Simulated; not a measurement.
# La6Se8, PBE: a self-consistent calculation at fixed positions

Program: an electronic-structure code (development build), plane waves with its own PAW datasets. The cell is a known structure type with other elements put in, then strained and with its atoms displaced. It was generated, and needn't be a real material.

## Input

Lengths are in Å, energies in eV and positions fractional. Keys for the starting density, mixing and convergence are left out.

```yaml
crystal:
  lattice:
    - [-4.377152, 4.370934, 4.373702]
    - [4.384153, -4.388015, 4.397785]
    - [4.37758, 4.388443, -4.390783]
  atoms:
    - { symbol: La, position: [0.249603, 0.631247, 0.372979] }
    - { symbol: La, position: [0.382103, 0.237256, 0.616242] }
    - { symbol: La, position: [0.745075, 0.870913, 0.117519] }
    - { symbol: La, position: [0.128678, 0.745417, 0.87991] }
    - { symbol: La, position: [0.624476, 0.373294, 0.246336] }
    - { symbol: La, position: [0.871559, 0.118177, 0.752401] }
    - { symbol: Se, position: [0.146086, 0.148195, 0.15443] }
    - { symbol: Se, position: [0.850321, 0.497065, 0.997565] }
    - { symbol: Se, position: [0.504693, 0.004138, 0.351498] }
    - { symbol: Se, position: [0.99517, 0.848436, 0.494694] }
    - { symbol: Se, position: [0.344437, 0.494288, 0.98975] }
    - { symbol: Se, position: [0.650045, 0.647867, 0.651165] }
    - { symbol: Se, position: [0.001862, 0.349494, 0.497583] }
    - { symbol: Se, position: [0.503791, 0.001071, 0.85474] }
kpoints:
  mp_grid: { grid: [3, 3, 3], shift: [0.5, 0.0, 0.0] }
magnetization:
  spin_polarized: false
scf:
  occupations: { method: gaussian, width: 0.0357 }
  lower_state_search: "off"
hamiltonian:
  pseudopotentials: { kind: paw }
  xc: pbe
total_charge: -2
basis:
  ecutwfc: 420
```

## Result

- Free energy: -81252.2992 eV per cell, -5803.7357 eV per atom (its zero depends on the PAW datasets)
- Energy extrapolated to zero smearing: -81252.2944 eV per cell
- Valence electrons: 196
- k-points at the start of the run: 14
- Spin: not polarised

Electrons near each atom are the smooth valence density's integral over a sphere (radii in Å: La 1.40, Se 1.40). The spheres may overlap, only waves up to 11 Å⁻¹ are summed, and the values aren't ionic charges.

| Atom | Electrons |
|---|---|
| La 1 | 8.37 |
| La 2 | 8.39 |
| La 3 | 8.38 |
| La 4 | 8.37 |
| La 5 | 8.37 |
| La 6 | 8.38 |
| Se 7 | 15.28 |
| Se 8 | 15.30 |
| Se 9 | 15.31 |
| Se 10 | 15.27 |
| Se 11 | 15.27 |
| Se 12 | 15.27 |
| Se 13 | 15.26 |
| Se 14 | 15.30 |

Long-wave Fourier components of the smooth valence density, as its integral over the cell times exp(-iG·r), in electrons:

| h k l | d, Å | Re | Im |
|---|---|---|---|
| 0 1 -1 | 6.210 | -0.17 | 1.48 |
| 0 1 0 | 6.204 | 0.74 | -0.62 |
| 0 0 1 | 6.195 | 0.50 | -0.21 |
| 1 -1 0 | 6.194 | -1.07 | 0.17 |
| 1 0 -1 | 6.194 | 0.69 | 1.52 |
| 1 0 0 | 6.186 | -0.06 | 1.19 |
| 1 1 -1 | 4.386 | 0.84 | 0.23 |
| 1 -1 -1 | 4.381 | 0.12 | 1.02 |
| 1 -1 1 | 4.380 | -1.69 | 1.27 |
| 0 2 -1 | 3.586 | 21.3 | -8.30 |
| 1 -2 1 | 3.583 | 21.0 | 9.14 |
| 1 1 -2 | 3.582 | 21.1 | 9.53 |
| 1 -2 0 | 3.582 | -20.2 | -8.22 |
| 0 1 -2 | 3.581 | -20.4 | -7.15 |

This state isn't known to be the ground state.
